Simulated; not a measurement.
# Sm2O2I2, HSE06: a self-consistent calculation at fixed positions

Program: an electronic-structure code (development build), plane waves with its own PAW datasets. The cell is a known structure type with other elements put in, at an estimated volume. It was generated, and needn't be a real material.

## Input

Lengths are in Å, energies in eV and positions fractional. Keys for the starting density, mixing and convergence are left out.

```yaml
crystal:
  lattice:
    - [4.104606, 0.0, 0.0]
    - [0.0, 4.104606, 0.0]
    - [0.0, 0.0, 9.039245]
  atoms:
    - { symbol: Sm, position: [0.0, 0.5, 0.135], spin: 5.0 }
    - { symbol: Sm, position: [0.5, 0.0, 0.865], spin: 5.0 }
    - { symbol: O, position: [0.0, 0.0, 0.0] }
    - { symbol: O, position: [0.5, 0.5, 0.0] }
    - { symbol: I, position: [0.0, 0.5, 0.66] }
    - { symbol: I, position: [0.5, 0.0, 0.34] }
kpoints:
  mp_grid: { grid: [5, 5, 2], shift: [0, 0, 0] }
magnetization:
  spin_polarized: true
scf:
  occupations: { method: cold, width: 0.2835 }
hamiltonian:
  pseudopotentials: { kind: paw }
  xc: hse06
basis:
  ecutwfc: 420
```

## Result

- Free energy: -32673.3274 eV per cell, -5445.5546 eV per atom (its zero depends on the PAW datasets)
- Energy extrapolated to zero smearing: -32673.3274 eV per cell
- Valence electrons: 78
- k-points at the start of the run: 12
- Spin: collinear
- Total spin moment of the cell: about 10.0 μB

Electrons near each atom are the smooth valence density's integral over a sphere (radii in Å: Sm 1.40, O 0.95, I 1.40). The spheres may overlap, only waves up to 11 Å⁻¹ are summed, and the values aren't ionic charges. The spin moments are the program's own, from other spheres that don't overlap.

| Atom | Electrons | Spin moment, μB |
|---|---|---|
| Sm 1 | 13.48 | 4.93 |
| Sm 2 | 13.48 | 4.93 |
| O 3 | 5.70 | -0.05 |
| O 4 | 5.70 | -0.05 |
| I 5 | 15.15 | -0.02 |
| I 6 | 15.15 | -0.02 |

Long-wave Fourier components of the smooth valence density, as its integral over the cell times exp(-iG·r), in electrons:

| h k l | d, Å | Re | Im |
|---|---|---|---|
| 0 0 1 | 9.039 | 14.0 | 0.00 |
| 0 0 2 | 4.520 | -3.18 | 0.00 |
| 0 1 1 | 3.737 | 0.00 | -4.93 |
| 0 1 -1 | 3.737 | 0.01 | 4.94 |
| 1 0 1 | 3.737 | 0.00 | 4.93 |
| 1 0 -1 | 3.737 | 0.01 | -4.94 |
| 0 1 2 | 3.038 | 0.01 | 35.8 |
| 0 1 -2 | 3.038 | 0.00 | -35.8 |
| 1 0 2 | 3.038 | 0.01 | -35.8 |
| 1 0 -2 | 3.038 | 0.00 | 35.8 |
| 0 0 3 | 3.013 | 15.0 | 0.00 |
| 1 1 0 | 2.902 | -27.2 | 0.00 |
| 1 -1 0 | 2.902 | -27.2 | -0.01 |
| 1 1 1 | 2.763 | 8.25 | 0.00 |

This state isn't known to be the ground state. A hybrid can settle in a wrong state on a partly filled d or f shell, so these values are doubtful.
